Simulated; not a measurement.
# CsZn3CdAs3, a composed functional: a self-consistent calculation at fixed positions

Program: an electronic-structure code (development build), plane waves with its own PAW datasets. The cell is a crystal's, with a point defect. It was generated, and needn't be a real material.

## Input

Lengths are in Å, energies in eV and positions fractional. Keys for the starting density, mixing and convergence are left out.

```yaml
crystal:
  lattice:
    - [4.13509, -0.010847, -0.007422]
    - [-0.010847, 4.128755, 0.108792]
    - [-0.018774, 0.275201, 10.309123]
  atoms:
    - { symbol: Cs, position: [0.010749, 0.003671, 0.482925] }
    - { symbol: Zn, position: [0.996299, 0.482211, 0.152165] }
    - { symbol: Zn, position: [0.502117, 0.971216, 0.14992] }
    - { symbol: Cd, position: [0.996457, 0.513395, 0.847599] }
    - { symbol: Zn, position: [0.478857, 0.993624, 0.843953] }
    - { symbol: As, position: [0.501006, 0.50152, 0.278754] }
    - { symbol: As, position: [0.500898, 0.482988, 0.715485] }
    - { symbol: As, position: [0.974001, 0.011054, 0.999404] }
kpoints:
  mp_grid: { grid: [4, 5, 2], shift: [0.5, 0.5, 0.0] }
magnetization:
  spin_polarized: false
scf:
  occupations: { method: gaussian, width: 0.2407 }
  lower_state_search: "off"
hamiltonian:
  pseudopotentials: { kind: paw }
  xc: { exchange: { rpbe: 0.5, rpw86: 0.5 }, correlation: pbe }
basis:
  ecutwfc: 420
```

## Result

- Free energy: -38620.9910 eV per cell, -4827.6239 eV per atom (its zero depends on the PAW datasets)
- Energy extrapolated to zero smearing: -38620.9909 eV per cell
- Valence electrons: 110
- k-points at the start of the run: 20
- Spin: not polarised

Electrons near each atom are the smooth valence density's integral over a sphere (radii in Å: Cs 1.40, Zn 1.40, Cd 1.40, As 1.40). The spheres may overlap, only waves up to 11 Å⁻¹ are summed, and the values aren't ionic charges.

| Atom | Electrons |
|---|---|
| Cs 1 | 6.71 |
| Zn 2 | 11.40 |
| Zn 3 | 11.43 |
| Cd 4 | 19.10 |
| Zn 5 | 11.44 |
| As 6 | 14.29 |
| As 7 | 14.32 |
| As 8 | 14.42 |

Long-wave Fourier components of the smooth valence density, as its integral over the cell times exp(-iG·r), in electrons:

| h k l | d, Å | Re | Im |
|---|---|---|---|
| 0 0 1 | 10.298 | 31.6 | 5.62 |
| 0 0 2 | 5.149 | -21.7 | 6.56 |
| 1 0 0 | 4.135 | -1.19 | 1.18 |
| 0 1 0 | 4.124 | -13.5 | 0.28 |
| 0 1 1 | 3.901 | 8.69 | -4.02 |
| 1 0 -1 | 3.842 | 14.2 | -2.54 |
| 1 0 1 | 3.833 | 16.2 | 6.27 |
| 0 1 -1 | 3.760 | 7.80 | 5.67 |
| 0 0 3 | 3.433 | -20.4 | 0.03 |
| 0 1 2 | 3.306 | 34.3 | -4.26 |
| 1 0 -2 | 3.229 | 30.5 | -5.21 |
| 1 0 2 | 3.219 | 32.6 | 8.42 |
| 0 1 -2 | 3.139 | 35.6 | 3.01 |
| 1 -1 0 | 2.928 | -5.48 | 1.26 |

This state isn't known to be the ground state.
